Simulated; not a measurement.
# Eu6As6, PBE: a self-consistent calculation at fixed positions

Program: an electronic-structure code (development build), plane waves with its own PAW datasets. The cell matches entry 1537451 of the Crystallography Open Database, at 1.000 times its volume per atom.

## Input

Lengths are in Å, energies in eV and positions fractional. Keys for the starting density, mixing and convergence are left out.

```yaml
crystal:
  lattice:
    - [8.150205, 0.0, 0.0]
    - [-4.075102, 7.058287, 0.0]
    - [0.0, 0.0, 6.135154]
  atoms:
    - { symbol: Eu, position: [0.642, 0.0, 0.5] }
    - { symbol: Eu, position: [0.358, 0.358, 0.5] }
    - { symbol: Eu, position: [0.0, 0.642, 0.5] }
    - { symbol: As, position: [0.0, 0.0, 0.294] }
    - { symbol: As, position: [0.0, 0.0, 0.706] }
    - { symbol: Eu, position: [0.307, 0.0, 0.0] }
    - { symbol: Eu, position: [0.693, 0.693, 0.0] }
    - { symbol: Eu, position: [0.0, 0.307, 0.0] }
    - { symbol: As, position: [0.3333, 0.6667, 0.206] }
    - { symbol: As, position: [0.3334, 0.6667, 0.794] }
    - { symbol: As, position: [0.6667, 0.3333, 0.206] }
    - { symbol: As, position: [0.6667, 0.3334, 0.794] }
kpoints:
  mp_grid: { grid: [3, 3, 3], shift: [0.0, 0.0, 0.0] }
magnetization:
  spin_polarized: false
scf:
  occupations: { method: fermi_dirac }
  lower_state_search: "off"
hamiltonian:
  pseudopotentials: { kind: paw }
  xc: pbe
basis:
  ecutwfc: 420
```

## Result

- Free energy: -81709.2048 eV per cell, -6809.1004 eV per atom (its zero depends on the PAW datasets)
- Energy extrapolated to zero smearing: -81706.5568 eV per cell
- Valence electrons: 192
- k-points at the start of the run: 10
- Spin: not polarised

Electrons near each atom are the smooth valence density's integral over a sphere (radii in Å: Eu 1.40, As 1.40). The spheres may overlap, only waves up to 11 Å⁻¹ are summed, and the values aren't ionic charges.

| Atom | Electrons |
|---|---|
| Eu 1 | 14.69 |
| Eu 2 | 14.69 |
| Eu 3 | 14.69 |
| As 4 | 14.09 |
| As 5 | 14.09 |
| Eu 6 | 14.73 |
| Eu 7 | 14.73 |
| Eu 8 | 14.73 |
| As 9 | 14.09 |
| As 10 | 14.09 |
| As 11 | 14.09 |
| As 12 | 14.09 |

Long-wave Fourier components of the smooth valence density, as its integral over the cell times exp(-iG·r), in electrons:

| h k l | d, Å | Re | Im |
|---|---|---|---|
| 0 1 0 | 7.058 | 0.66 | 0.00 |
| 1 0 0 | 7.058 | 0.66 | 0.00 |
| 1 -1 0 | 7.058 | 0.65 | 0.00 |
| 0 0 1 | 6.135 | 7.40 | 0.00 |
| 0 1 1 | 4.630 | -6.49 | -0.01 |
| 0 1 -1 | 4.630 | -6.48 | 0.01 |
| 1 0 1 | 4.630 | -6.49 | -0.01 |
| 1 0 -1 | 4.630 | -6.48 | 0.01 |
| 1 -1 1 | 4.630 | -6.49 | 0.01 |
| 1 -1 -1 | 4.630 | -6.49 | -0.01 |
| 1 1 0 | 4.075 | 36.3 | 0.00 |
| 1 -2 0 | 4.075 | 36.3 | 0.02 |
| 2 -1 0 | 4.075 | 36.3 | -0.02 |
| 0 2 0 | 3.529 | 0.74 | 0.01 |

This state isn't known to be the ground state.
